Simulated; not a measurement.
# NiFe3, r2SCANh: a self-consistent calculation at fixed positions

Program: an electronic-structure code (development build), plane waves with its own PAW datasets. The cell is a known structure type with other elements put in, at an estimated volume. It was generated, and needn't be a real material.

## Input

Lengths are in Å, energies in eV and positions fractional. Keys for the starting density, mixing and convergence are left out.

```yaml
crystal:
  lattice:
    - [0.0, 3.519954, 0.0]
    - [3.519954, 0.0, 0.0]
    - [1.759977, 1.759977, -3.602605]
  atoms:
    - { symbol: Ni, position: [0.0, 0.0, 0.0], spin: -2.0 }
    - { symbol: Fe, position: [0.5, 0.5, 0.0], spin: 4.0 }
    - { symbol: Fe, position: [0.75, 0.25, 0.5], spin: 4.0 }
    - { symbol: Fe, position: [0.25, 0.75, 0.5], spin: -4.0 }
kpoints:
  mp_grid: { grid: [6, 6, 5], shift: [0, 0, 0] }
magnetization:
  spin_polarized: true
scf:
  occupations: { method: fermi_dirac }
hamiltonian:
  pseudopotentials: { kind: paw }
  xc: r2scanh
basis:
  ecutwfc: 500
```

## Result

- Free energy: -19298.7292 eV per cell, -4824.6823 eV per atom (its zero depends on the PAW datasets)
- Energy extrapolated to zero smearing: -19298.7042 eV per cell
- Valence electrons: 66
- k-points at the start of the run: 55
- Spin: collinear
- Total spin moment of the cell: about 9.4 μB

Electrons near each atom are the smooth valence density's integral over a sphere (radii in Å: Ni 1.38, Fe 1.40). The spheres may overlap, only waves up to 11 Å⁻¹ are summed, and the values aren't ionic charges. The spin moments are the program's own, from other spheres that don't overlap.

| Atom | Electrons | Spin moment, μB |
|---|---|---|
| Ni 1 | 18.18 | 0.78 |
| Fe 2 | 15.98 | 3.08 |
| Fe 3 | 16.01 | 3.03 |
| Fe 4 | 16.01 | 3.03 |

Long-wave Fourier components of the smooth valence density, as its integral over the cell times exp(-iG·r), in electrons:

| h k l | d, Å | Re | Im |
|---|---|---|---|
| 0 0 1 | 3.603 | 2.19 | 0.00 |
| 0 1 0 | 3.163 | 2.25 | 0.00 |
| 1 0 0 | 3.163 | 2.25 | 0.00 |
| 0 1 1 | 3.163 | 2.25 | 0.00 |
| 1 0 1 | 3.163 | 2.25 | 0.00 |
| 1 1 1 | 2.489 | 2.28 | 0.00 |
| 1 -1 0 | 2.489 | 2.21 | 0.00 |
| 1 1 0 | 2.048 | 36.3 | 0.00 |
| 1 -1 1 | 2.048 | 36.3 | 0.00 |
| 1 -1 -1 | 2.048 | 36.3 | 0.00 |
| 1 1 2 | 2.048 | 36.3 | 0.00 |
| 0 1 2 | 1.984 | 2.14 | 0.00 |
| 0 1 -1 | 1.984 | 2.14 | 0.00 |
| 1 0 2 | 1.984 | 2.14 | 0.00 |

This state isn't known to be the ground state.
